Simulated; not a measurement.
# TbGe5Co, PBE: a self-consistent calculation at fixed positions

Program: an electronic-structure code (development build), plane waves with its own PAW datasets. The cell is a known structure type with other elements put in, then strained and with its atoms displaced. It was generated, and needn't be a real material.

## Input

Lengths are in Å, energies in eV and positions fractional. Keys for the starting density, mixing and convergence are left out.

```yaml
crystal:
  lattice:
    - [4.174447, -0.000372, 0.00766]
    - [-0.000372, 4.189071, -0.009333]
    - [0.012489, -0.015216, 6.718331]
  atoms:
    - { symbol: Tb, position: [0.989301, 0.000712, 0.993708] }
    - { symbol: Ge, position: [0.500057, 0.461703, 0.996188] }
    - { symbol: Ge, position: [0.486431, 0.000528, 0.29119] }
    - { symbol: Ge, position: [0.01785, 0.488141, 0.292169] }
    - { symbol: Ge, position: [0.504914, 0.007321, 0.708071] }
    - { symbol: Ge, position: [0.038434, 0.504372, 0.68841] }
    - { symbol: Co, position: [0.009107, 0.0066, 0.502594] }
kpoints:
  mp_grid: { grid: [4, 4, 3], shift: [0.0, 0.0, 0.5] }
magnetization:
  spin_polarized: false
scf:
  occupations: { method: fermi_dirac }
  lower_state_search: "off"
hamiltonian:
  pseudopotentials: { kind: paw }
  xc: pbe
basis:
  ecutwfc: 420
```

## Result

- Free energy: -36541.6118 eV per cell, -5220.2303 eV per atom (its zero depends on the PAW datasets)
- Energy extrapolated to zero smearing: -36541.2366 eV per cell
- Valence electrons: 106
- k-points at the start of the run: 26
- Spin: not polarised

Electrons near each atom are the smooth valence density's integral over a sphere (radii in Å: Tb 1.40, Ge 1.40, Co 1.39). The spheres may overlap, only waves up to 11 Å⁻¹ are summed, and the values aren't ionic charges.

| Atom | Electrons |
|---|---|
| Tb 1 | 17.12 |
| Ge 2 | 13.00 |
| Ge 3 | 13.00 |
| Ge 4 | 13.05 |
| Ge 5 | 13.08 |
| Ge 6 | 13.06 |
| Co 7 | 17.11 |

Long-wave Fourier components of the smooth valence density, as its integral over the cell times exp(-iG·r), in electrons:

| h k l | d, Å | Re | Im |
|---|---|---|---|
| 0 0 1 | 6.718 | -0.99 | 0.73 |
| 0 1 0 | 4.189 | 17.9 | -4.45 |
| 1 0 0 | 4.174 | 17.1 | -4.40 |
| 0 1 -1 | 3.562 | -8.98 | -2.65 |
| 1 0 1 | 3.552 | -12.3 | 2.93 |
| 0 1 1 | 3.547 | -10.0 | -0.92 |
| 1 0 -1 | 3.540 | -12.3 | 3.23 |
| 0 0 2 | 3.359 | 2.27 | -1.01 |
| 1 -1 0 | 2.957 | -4.55 | 1.18 |
| 1 1 0 | 2.957 | -4.61 | 4.58 |
| 1 -1 1 | 2.712 | 17.1 | -0.92 |
| 1 1 -1 | 2.707 | 21.2 | 1.55 |
| 1 1 1 | 2.706 | 14.5 | 4.52 |
| 1 -1 -1 | 2.701 | 18.6 | -3.31 |

This state isn't known to be the ground state.
